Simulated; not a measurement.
# Ba2Cr2S4, a composed functional: a self-consistent calculation at fixed positions

Program: an electronic-structure code (development build), plane waves with its own PAW datasets. The cell is strained, with displaced atoms. It was generated, and needn't be a real material.

## Input

Lengths are in Å, energies in eV and positions fractional. Keys for the starting density, mixing and convergence are left out.

```yaml
crystal:
  lattice:
    - [4.225748, 0.019299, -0.006184]
    - [0.021717, 4.854293, 0.016162]
    - [-0.013706, 0.031832, 9.479571]
  atoms:
    - { symbol: Ba, position: [0.266828, 0.743034, 0.350215] }
    - { symbol: Ba, position: [0.759093, 0.275154, 0.689674] }
    - { symbol: Cr, position: [0.719875, 0.217708, 0.102156] }
    - { symbol: Cr, position: [0.239994, 0.772114, 0.925939] }
    - { symbol: S, position: [0.692596, 0.717756, 0.072552] }
    - { symbol: S, position: [0.236922, 0.247644, 0.958241] }
    - { symbol: S, position: [0.755412, 0.264605, 0.344739] }
    - { symbol: S, position: [0.227603, 0.774662, 0.679409] }
kpoints:
  mp_grid: { grid: [4, 4, 2], shift: [0.0, 0.0, 0.5] }
magnetization:
  spin_polarized: false
scf:
  occupations: { method: fermi_dirac, width: 0.0682 }
  lower_state_search: "off"
hamiltonian:
  pseudopotentials: { kind: paw }
  xc: { exchange: r2scan, correlation: pbe }
basis:
  ecutwfc: 500
```

## Result

- Free energy: -22324.5612 eV per cell, -2790.5701 eV per atom (its zero depends on the PAW datasets)
- Energy extrapolated to zero smearing: -22324.4856 eV per cell
- Valence electrons: 72
- k-points at the start of the run: 16
- Spin: not polarised

Electrons near each atom are the smooth valence density's integral over a sphere (radii in Å: Ba 1.40, Cr 1.40, S 1.32). The spheres may overlap, only waves up to 11 Å⁻¹ are summed, and the values aren't ionic charges.

| Atom | Electrons |
|---|---|
| Ba 1 | 7.35 |
| Ba 2 | 7.35 |
| Cr 3 | 13.23 |
| Cr 4 | 13.26 |
| S 5 | 5.47 |
| S 6 | 5.48 |
| S 7 | 5.43 |
| S 8 | 5.44 |

Long-wave Fourier components of the smooth valence density, as its integral over the cell times exp(-iG·r), in electrons:

| h k l | d, Å | Re | Im |
|---|---|---|---|
| 0 0 1 | 9.479 | 19.0 | -1.53 |
| 0 1 0 | 4.854 | 2.18 | 0.08 |
| 0 0 2 | 4.740 | 5.86 | -0.77 |
| 0 1 1 | 4.332 | -3.43 | 0.10 |
| 0 1 -1 | 4.309 | 9.26 | 0.07 |
| 1 0 0 | 4.226 | -2.06 | -0.38 |
| 1 0 -1 | 3.864 | -13.6 | -4.28 |
| 1 0 1 | 3.855 | 9.58 | 2.21 |
| 0 1 2 | 3.403 | -13.2 | 2.50 |
| 0 1 -2 | 3.380 | 15.9 | 3.85 |
| 1 1 0 | 3.201 | 26.8 | -0.42 |
| 1 -1 0 | 3.173 | -26.6 | -1.98 |
| 0 0 3 | 3.160 | 13.6 | -4.40 |
| 1 0 -2 | 3.159 | -22.5 | -7.14 |

This state isn't known to be the ground state.
